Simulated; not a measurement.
# Tb2Sb2, PBE: a self-consistent calculation at fixed positions

Program: an electronic-structure code (development build), plane waves with its own PAW datasets. The cell is strained, with displaced atoms. It was generated, and needn't be a real material.

## Input

Lengths are in Å, energies in eV and positions fractional. Keys for the starting density, mixing and convergence are left out.

```yaml
crystal:
  lattice:
    - [-2.777787, -0.040609, 3.075339]
    - [3.082522, -0.044469, 3.380074]
    - [-0.00386, 6.142801, -0.085078]
  atoms:
    - { symbol: Tb, position: [0.978019, 0.007689, 0.997025] }
    - { symbol: Tb, position: [0.480242, 0.496608, 0.492796] }
    - { symbol: Sb, position: [0.006162, 0.01946, 0.48085] }
    - { symbol: Sb, position: [0.484207, 0.520884, 0.001103] }
kpoints:
  mp_grid: { grid: [5, 4, 3], shift: [0.5, 0.0, 0.5] }
magnetization:
  spin_polarized: false
scf:
  occupations: { method: fermi_dirac }
  lower_state_search: "off"
hamiltonian:
  pseudopotentials: { kind: paw }
  xc: pbe
basis:
  ecutwfc: 420
```

## Result

- Free energy: -32850.1137 eV per cell, -8212.5284 eV per atom (its zero depends on the PAW datasets)
- Energy extrapolated to zero smearing: -32849.2888 eV per cell
- Valence electrons: 68
- k-points at the start of the run: 31
- Spin: not polarised

Electrons near each atom are the smooth valence density's integral over a sphere (radii in Å: Tb 1.40, Sb 1.40). The spheres may overlap, only waves up to 11 Å⁻¹ are summed, and the values aren't ionic charges.

| Atom | Electrons |
|---|---|
| Tb 1 | 16.89 |
| Tb 2 | 16.88 |
| Sb 3 | 13.31 |
| Sb 4 | 13.30 |

Long-wave Fourier components of the smooth valence density, as its integral over the cell times exp(-iG·r), in electrons:

| h k l | d, Å | Re | Im |
|---|---|---|---|
| 0 0 1 | 6.141 | 0.11 | -2.11 |
| 0 1 0 | 4.553 | 0.00 | -0.93 |
| 1 0 0 | 4.124 | 0.02 | -1.35 |
| 0 1 -1 | 3.690 | 6.18 | 2.60 |
| 0 1 1 | 3.625 | 5.87 | 1.94 |
| 1 0 -1 | 3.452 | 5.77 | 3.07 |
| 1 0 1 | 3.396 | 5.44 | 2.41 |
| 1 1 0 | 3.215 | 43.1 | 1.04 |
| 0 0 2 | 3.071 | 41.4 | 3.55 |
| 1 -1 0 | 2.920 | 39.5 | 5.97 |
| 1 1 -1 | 2.880 | 0.37 | 1.86 |
| 1 1 1 | 2.817 | 0.14 | -0.90 |
| 1 -1 -1 | 2.638 | -0.35 | 3.29 |
| 1 -1 1 | 2.636 | -0.14 | 0.72 |

This state isn't known to be the ground state.
